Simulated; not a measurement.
# Ir4B4Ce2, a composed functional: a self-consistent calculation at fixed positions

Program: an electronic-structure code (development build), plane waves with its own PAW datasets. The cell is strained, with displaced atoms. It was generated, and needn't be a real material.

## Input

Lengths are in Å, energies in eV and positions fractional. Keys for the starting density, mixing and convergence are left out.

```yaml
crystal:
  lattice:
    - [0.060333, 4.574192, 2.939688]
    - [-0.029165, -4.512009, 2.842793]
    - [5.135551, 0.019698, -2.863679]
  atoms:
    - { symbol: Ir, position: [0.724571, 0.485397, 0.976386] }
    - { symbol: Ir, position: [0.015594, 0.760842, 0.515646] }
    - { symbol: Ir, position: [0.253317, 0.512022, 0.008139] }
    - { symbol: Ir, position: [0.000593, 0.243272, 0.494814] }
    - { symbol: B, position: [0.707969, 0.81106, 0.243253] }
    - { symbol: B, position: [0.045722, 0.443216, 0.238154] }
    - { symbol: B, position: [0.292863, 0.194675, 0.756871] }
    - { symbol: B, position: [0.940647, 0.545163, 0.746269] }
    - { symbol: Ce, position: [0.360646, 0.111848, 0.24531] }
    - { symbol: Ce, position: [0.623844, 0.878618, 0.747298] }
kpoints:
  mp_grid: { grid: [4, 4, 4], shift: [0.0, 0.5, 0.0] }
magnetization:
  spin_polarized: false
scf:
  occupations: { method: fermi_dirac, width: 0.033 }
  lower_state_search: standard
hamiltonian:
  pseudopotentials: { kind: paw }
  xc: { exchange: r2scan, correlation: pbe }
basis:
  ecutwfc: 500
```

## Result

- Free energy: -61597.4865 eV per cell, -6159.7486 eV per atom (its zero depends on the PAW datasets)
- Energy extrapolated to zero smearing: -61597.4693 eV per cell
- Valence electrons: 104
- k-points at the start of the run: 32
- Spin: not polarised

Electrons near each atom are the smooth valence density's integral over a sphere (radii in Å: Ir 1.40, B 1.15, Ce 1.40). The spheres may overlap, only waves up to 11 Å⁻¹ are summed, and the values aren't ionic charges.

| Atom | Electrons |
|---|---|
| Ir 1 | 16.79 |
| Ir 2 | 16.78 |
| Ir 3 | 16.80 |
| Ir 4 | 16.82 |
| B 5 | 3.48 |
| B 6 | 3.44 |
| B 7 | 3.73 |
| B 8 | 3.57 |
| Ce 9 | 9.43 |
| Ce 10 | 9.45 |

Long-wave Fourier components of the smooth valence density, as its integral over the cell times exp(-iG·r), in electrons:

| h k l | d, Å | Re | Im |
|---|---|---|---|
| 0 0 1 | 5.150 | 0.32 | 2.31 |
| 1 -1 0 | 4.542 | 0.27 | 0.02 |
| 1 0 0 | 4.477 | 16.7 | -1.85 |
| 1 0 -1 | 4.410 | -17.8 | 0.76 |
| 0 1 -1 | 4.377 | -18.5 | 1.18 |
| 0 1 0 | 4.371 | -16.1 | -0.07 |
| 1 -1 1 | 3.440 | -3.26 | -0.16 |
| 1 -1 -1 | 3.374 | 3.10 | -0.02 |
| 1 1 -1 | 2.891 | 0.97 | 0.13 |
| 1 0 1 | 2.843 | -26.7 | 0.63 |
| 0 1 -2 | 2.801 | -24.4 | 1.53 |
| 0 1 1 | 2.796 | -24.2 | -1.33 |
| 1 0 -2 | 2.791 | 24.1 | 0.37 |
| 2 -1 0 | 2.632 | 8.46 | 1.91 |

This state isn't known to be the ground state.
